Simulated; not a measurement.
# Mn4Fe8Si4, PBE: a self-consistent calculation at fixed positions

Program: an electronic-structure code (development build), plane waves with its own PAW datasets. The cell is strained, with displaced atoms. It was generated, and needn't be a real material.

## Input

Lengths are in Å, energies in eV and positions fractional. Keys for the starting density, mixing and convergence are left out.

```yaml
crystal:
  lattice:
    - [-2.803552, -0.0047, 2.806266]
    - [2.797271, -5.61311, 2.809386]
    - [2.807701, 5.614139, 2.801014]
  atoms:
    - { symbol: Mn, position: [0.009591, 0.014263, 0.058558] }
    - { symbol: Mn, position: [0.048732, 0.5008, 0.506679] }
    - { symbol: Mn, position: [0.532618, 0.009997, 0.491132] }
    - { symbol: Mn, position: [0.484944, 0.483765, 0.00229] }
    - { symbol: Fe, position: [0.007615, 0.155415, 0.394862] }
    - { symbol: Fe, position: [0.978591, 0.637003, 0.923389] }
    - { symbol: Fe, position: [0.553983, 0.122468, 0.86814] }
    - { symbol: Fe, position: [0.519778, 0.636428, 0.355594] }
    - { symbol: Fe, position: [0.938019, 0.327592, 0.073702] }
    - { symbol: Fe, position: [0.030877, 0.848802, 0.594107] }
    - { symbol: Fe, position: [0.54216, 0.346283, 0.601089] }
    - { symbol: Fe, position: [0.495364, 0.89358, 0.148066] }
    - { symbol: Si, position: [0.983434, 0.240287, 0.728811] }
    - { symbol: Si, position: [0.963778, 0.757924, 0.259868] }
    - { symbol: Si, position: [0.495824, 0.235561, 0.238963] }
    - { symbol: Si, position: [0.480898, 0.770829, 0.736241] }
kpoints:
  mp_grid: { grid: [5, 3, 3], shift: [0.5, 0.5, 0.5] }
magnetization:
  spin_polarized: false
scf:
  occupations: { method: fermi_dirac }
  lower_state_search: "off"
hamiltonian:
  pseudopotentials: { kind: paw }
  xc: pbe
basis:
  ecutwfc: 420
```

## Result

- Free energy: -53981.0824 eV per cell, -3373.8177 eV per atom (its zero depends on the PAW datasets)
- Energy extrapolated to zero smearing: -53980.6096 eV per cell
- Valence electrons: 204
- k-points at the start of the run: 23
- Spin: not polarised

Electrons near each atom are the smooth valence density's integral over a sphere (radii in Å: Mn 1.40, Fe 1.40, Si 1.40). The spheres may overlap, only waves up to 11 Å⁻¹ are summed, and the values aren't ionic charges.

| Atom | Electrons |
|---|---|
| Mn 1 | 15.42 |
| Mn 2 | 15.00 |
| Mn 3 | 15.44 |
| Mn 4 | 15.10 |
| Fe 5 | 16.80 |
| Fe 6 | 16.13 |
| Fe 7 | 16.47 |
| Fe 8 | 16.36 |
| Fe 9 | 16.65 |
| Fe 10 | 16.44 |
| Fe 11 | 16.48 |
| Fe 12 | 16.56 |
| Si 13 | 4.28 |
| Si 14 | 4.37 |
| Si 15 | 4.19 |
| Si 16 | 3.77 |

Long-wave Fourier components of the smooth valence density, as the integral over the cell of the density times exp(-iG·r), in electrons:

| h k l | d, Å | Re | Im |
|---|---|---|---|
| 0 0 1 | 6.478 | -1.34 | -9.79 |
| 0 1 0 | 6.477 | 5.47 | -7.61 |
| 0 1 -1 | 5.614 | -7.54 | 3.66 |
| 1 0 0 | 3.967 | -0.33 | 10.0 |
| 0 1 1 | 3.965 | 2.49 | -7.93 |
| 1 1 0 | 3.386 | 6.68 | 1.62 |
| 0 1 -2 | 3.385 | -9.49 | -0.62 |
| 0 2 -1 | 3.384 | 7.15 | 1.18 |
| 1 0 -1 | 3.384 | 3.81 | 5.61 |
| 1 0 1 | 3.382 | 1.06 | 7.38 |
| 1 -1 0 | 3.380 | -11.1 | 0.18 |
| 1 1 -1 | 3.243 | 41.6 | -2.91 |
| 0 0 2 | 3.239 | 53.3 | -6.57 |
| 0 2 0 | 3.238 | 18.1 | -3.85 |

This state isn't known to be the ground state. Spin polarisation was switched off, and a magnetic state may lie much lower.
